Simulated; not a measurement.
# BiBa2Sb2, PBE: a self-consistent calculation at fixed positions

Program: an electronic-structure code (development build), plane waves with its own PAW datasets. The cell matches entry 4311687 of the Crystallography Open Database, at 1.019 times its volume per atom.

## Input

Lengths are in Å, energies in eV and positions fractional. Keys for the starting density, mixing and convergence are left out.

```yaml
crystal:
  lattice:
    - [-2.416695, 3.868543, 4.981734]
    - [4.833389, 0.0, 0.0]
    - [2.416695, 3.868543, -4.981734]
  atoms:
    - { symbol: Bi, position: [0.0, 0.0, 0.0] }
    - { symbol: Ba, position: [0.72021, 0.22021, 0.27979] }
    - { symbol: Ba, position: [0.27979, 0.77979, 0.72021] }
    - { symbol: Sb, position: [0.7016, 0.5, 0.7016] }
    - { symbol: Sb, position: [0.2984, 0.5, 0.2984] }
kpoints:
  mp_grid: { grid: [3, 4, 3], shift: [0.0, 0.0, 0.0] }
magnetization:
  spin_polarized: false
scf:
  occupations: { method: fermi_dirac }
  lower_state_search: "off"
hamiltonian:
  pseudopotentials: { kind: paw }
  xc: pbe
basis:
  ecutwfc: 420
```

## Result

- Free energy: -37268.9940 eV per cell, -7453.7988 eV per atom (its zero depends on the PAW datasets)
- Energy extrapolated to zero smearing: -37268.9678 eV per cell
- Valence electrons: 65
- k-points at the start of the run: 14
- Spin: not polarised

Electrons near each atom are the smooth valence density's integral over a sphere (radii in Å: Bi 1.40, Ba 1.40, Sb 1.40). The spheres may overlap, only waves up to 11 Å⁻¹ are summed, and the values aren't ionic charges.

| Atom | Electrons |
|---|---|
| Bi 1 | 12.79 |
| Ba 2 | 7.37 |
| Ba 3 | 7.37 |
| Sb 4 | 13.10 |
| Sb 5 | 13.10 |

Long-wave Fourier components of the smooth valence density, as its integral over the cell times exp(-iG·r), in electrons:

| h k l | d, Å | Re | Im |
|---|---|---|---|
| 0 0 1 | 6.111 | 2.08 | 0.00 |
| 1 0 0 | 6.111 | 2.08 | 0.00 |
| 1 0 -1 | 4.982 | 23.9 | 0.00 |
| 0 1 0 | 4.349 | -9.95 | 0.00 |
| 1 -1 -1 | 4.349 | -9.96 | 0.00 |
| 0 1 1 | 4.099 | 6.43 | 0.00 |
| 1 -1 0 | 4.099 | 6.43 | 0.00 |
| 1 0 1 | 3.869 | 2.31 | 0.00 |
| 2 -1 -1 | 3.165 | 20.8 | 0.00 |
| 1 1 0 | 3.165 | 20.8 | 0.00 |
| 1 -1 -2 | 3.165 | 20.8 | 0.00 |
| 0 1 -1 | 3.165 | 20.8 | 0.00 |
| 0 0 2 | 3.055 | -13.4 | 0.00 |
| 2 0 0 | 3.055 | -13.4 | 0.00 |

This state isn't known to be the ground state.
